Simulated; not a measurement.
# SeEr3In, a composed functional: a self-consistent calculation at fixed positions

Program: an electronic-structure code (development build), plane waves with its own PAW datasets. The cell is a known structure type with other elements put in, then strained and with its atoms displaced. It was generated, and needn't be a real material.

## Input

Lengths are in Å, energies in eV and positions fractional. Keys for the starting density, mixing and convergence are left out.

```yaml
crystal:
  lattice:
    - [4.857324, 0.005968, -0.016444]
    - [0.005968, 4.837447, -0.00965]
    - [-0.016444, -0.00965, 4.877568]
  atoms:
    - { symbol: Se, position: [0.515955, 0.51785, 0.482364] }
    - { symbol: Er, position: [0.50825, 0.486295, 0.000161] }
    - { symbol: Er, position: [0.007489, 0.506533, 0.520128] }
    - { symbol: Er, position: [0.492098, 0.002633, 0.503545] }
    - { symbol: In, position: [0.004559, 0.99442, 0.993421] }
kpoints:
  mp_grid: { grid: [4, 4, 4], shift: [0.0, 0.0, 0.0] }
magnetization:
  spin_polarized: false
scf:
  occupations: { method: tetrahedron }
  lower_state_search: "off"
hamiltonian:
  pseudopotentials: { kind: paw }
  xc: { exchange: { rpbe: 0.27, b88: 0.73 }, correlation: pbesol }
basis:
  ecutwfc: 420
```

## Result

- Free energy: -47487.1997 eV per cell, -9497.4399 eV per atom (its zero depends on the PAW datasets)
- Valence electrons: 95
- k-points at the start of the run: 36
- Spin: not polarised

Electrons near each atom are the smooth valence density's integral over a sphere (radii in Å: Se 1.40, Er 1.40, In 1.40). The spheres may overlap, only waves up to 11 Å⁻¹ are summed, and the values aren't ionic charges.

| Atom | Electrons |
|---|---|
| Se 1 | 16.15 |
| Er 2 | 20.38 |
| Er 3 | 20.37 |
| Er 4 | 20.40 |
| In 5 | 11.52 |

Long-wave Fourier components of the smooth valence density, as its integral over the cell times exp(-iG·r), in electrons:

| h k l | d, Å | Re | Im |
|---|---|---|---|
| 0 0 1 | 4.878 | -21.4 | 1.62 |
| 1 0 0 | 4.857 | -21.5 | 0.25 |
| 0 1 0 | 4.837 | -21.4 | 0.78 |
| 1 0 -1 | 3.453 | 4.37 | -2.42 |
| 0 1 -1 | 3.442 | 4.32 | -2.82 |
| 1 1 0 | 3.432 | 4.39 | -1.06 |
| 1 0 1 | 3.430 | 4.84 | 4.22 |
| 0 1 1 | 3.428 | 4.41 | -2.72 |
| 1 -1 0 | 3.423 | 4.45 | -3.50 |
| 1 1 -1 | 2.817 | 39.0 | 4.90 |
| 1 -1 -1 | 2.805 | 38.1 | 1.30 |
| 1 -1 1 | 2.800 | 38.1 | -4.60 |
| 1 1 1 | 2.797 | 38.0 | -0.95 |
| 0 0 2 | 2.439 | 52.3 | -1.15 |

This state isn't known to be the ground state.
